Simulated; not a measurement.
# Mo, PBE: a self-consistent calculation at fixed positions

Program: an electronic-structure code (development build), plane waves with its own PAW datasets. The cell is a known structure type with other elements put in, then strained and with its atoms displaced. It was generated, and needn't be a real material.

## Input

Lengths are in Å, energies in eV and positions fractional. Keys for the starting density, mixing and convergence are left out.

```yaml
crystal:
  lattice:
    - [-1.602805, 1.591864, 1.629117]
    - [1.618047, -1.639538, 1.692034]
    - [1.616931, 1.653665, -1.676791]
  atoms:
    - { symbol: Mo, position: [0.04687, 0.989298, 0.993506] }
kpoints:
  mp_grid: { grid: [8, 8, 8], shift: [0.0, 0.5, 0.0] }
magnetization:
  spin_polarized: false
scf:
  occupations: { method: fermi_dirac }
  lower_state_search: "off"
hamiltonian:
  pseudopotentials: { kind: paw }
  xc: pbe
basis:
  ecutwfc: 420
```

## Result

- Free energy: -4955.9100 eV per cell, -4955.9100 eV per atom (its zero depends on the PAW datasets)
- Energy extrapolated to zero smearing: -4955.8996 eV per cell
- Valence electrons: 14
- k-points at the start of the run: 256
- Spin: not polarised

Electrons near each atom are the smooth valence density's integral over a sphere (radii in Å: Mo 1.40). The spheres may overlap, only waves up to 11 Å⁻¹ are summed, and the values aren't ionic charges.

| Atom | Electrons |
|---|---|
| Mo 1 | 12.59 |

Long-wave Fourier components of the smooth valence density, as its integral over the cell times exp(-iG·r), in electrons:

| h k l | d, Å | Re | Im |
|---|---|---|---|
| 0 1 -1 | 2.355 | 5.64 | 0.15 |
| 0 1 0 | 2.328 | 5.53 | 0.37 |
| 1 0 -1 | 2.306 | 5.14 | -1.79 |
| 0 0 1 | 2.301 | 5.43 | 0.22 |
| 1 0 0 | 2.287 | 5.15 | -1.56 |
| 1 -1 0 | 2.281 | 5.01 | -1.90 |
| 1 1 -1 | 1.660 | 2.78 | -0.76 |
| 1 -1 1 | 1.622 | 2.58 | -0.86 |
| 1 -1 -1 | 1.617 | 2.48 | -1.06 |
| 0 2 -1 | 1.360 | 1.63 | 0.15 |
| 1 1 -2 | 1.355 | 1.53 | -0.49 |
| 0 1 -2 | 1.344 | 1.56 | -0.02 |
| 1 -2 1 | 1.340 | 1.42 | -0.58 |
| 1 1 0 | 1.337 | 1.49 | -0.34 |

This state isn't known to be the ground state.
